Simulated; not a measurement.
# SnY2Sb2Rh2Ir2, r2SCAN: a self-consistent calculation at fixed positions

Program: an electronic-structure code (development build), plane waves with its own PAW datasets. The cell is a stack of two films. It was generated, and needn't be a real material.

## Input

Lengths are in Å, energies in eV and positions fractional. Keys for the starting density, mixing and convergence are left out.

```yaml
crystal:
  lattice:
    - [4.167307, -0.00079, 0.004002]
    - [2.084336, -3.604336, 0.005257]
    - [0.013613, -0.012792, 14.170842]
  atoms:
    - { symbol: Sn, position: [0.1954, 0.038038, 0.206199] }
    - { symbol: "Y", position: [0.506364, 0.370708, 0.111104] }
    - { symbol: "Y", position: [0.859609, 0.701785, 0.302817] }
    - { symbol: Sb, position: [0.95025, 0.218554, 0.503658] }
    - { symbol: Sb, position: [0.281415, 0.536496, 0.776959] }
    - { symbol: Rh, position: [0.282934, 0.551911, 0.57064] }
    - { symbol: Rh, position: [0.625816, 0.865413, 0.848822] }
    - { symbol: Ir, position: [0.619332, 0.877832, 0.643324] }
    - { symbol: Ir, position: [0.953837, 0.210734, 0.919553] }
kpoints:
  mp_grid: { grid: [5, 5, 2], shift: [0.0, 0.5, 0.0] }
magnetization:
  spin_polarized: false
scf:
  occupations: { method: fermi_dirac }
  lower_state_search: "off"
hamiltonian:
  pseudopotentials: { kind: paw }
  xc: r2scan
basis:
  ecutwfc: 500
```

## Result

- Free energy: -63482.8322 eV per cell, -7053.6480 eV per atom (its zero depends on the PAW datasets)
- Energy extrapolated to zero smearing: -63482.6738 eV per cell
- Valence electrons: 134
- k-points at the start of the run: 26
- Spin: not polarised

Electrons near each atom are the smooth valence density's integral over a sphere (radii in Å: Sn 1.40, Y 1.40, Sb 1.40, Rh 1.40, Ir 1.40). The spheres may overlap, only waves up to 11 Å⁻¹ are summed, and the values aren't ionic charges.

| Atom | Electrons |
|---|---|
| Sn 1 | 12.93 |
| Y 2 | 8.96 |
| Y 3 | 8.97 |
| Sb 4 | 13.21 |
| Sb 5 | 13.14 |
| Rh 6 | 16.53 |
| Rh 7 | 16.47 |
| Ir 8 | 15.84 |
| Ir 9 | 15.80 |

Long-wave Fourier components of the smooth valence density, as its integral over the cell times exp(-iG·r), in electrons:

| h k l | d, Å | Re | Im |
|---|---|---|---|
| 0 0 1 | 14.171 | -4.89 | 26.5 |
| 0 0 2 | 7.085 | -6.21 | -5.51 |
| 0 0 3 | 4.724 | -26.8 | 32.6 |
| 1 1 0 | 3.608 | -2.81 | -2.82 |
| 1 0 0 | 3.607 | 0.18 | -2.64 |
| 0 1 0 | 3.604 | 2.94 | 1.29 |
| 0 0 4 | 3.543 | -9.31 | -10.6 |
| 1 1 1 | 3.499 | -10.8 | -15.5 |
| 1 0 1 | 3.496 | -6.73 | -8.33 |
| 1 0 -1 | 3.495 | 1.07 | 19.0 |
| 1 1 -1 | 3.495 | 12.6 | -0.54 |
| 0 1 1 | 3.494 | -2.72 | -13.0 |
| 0 1 -1 | 3.491 | 19.9 | -4.21 |
| 1 1 2 | 3.219 | 28.2 | -15.0 |

This state isn't known to be the ground state.
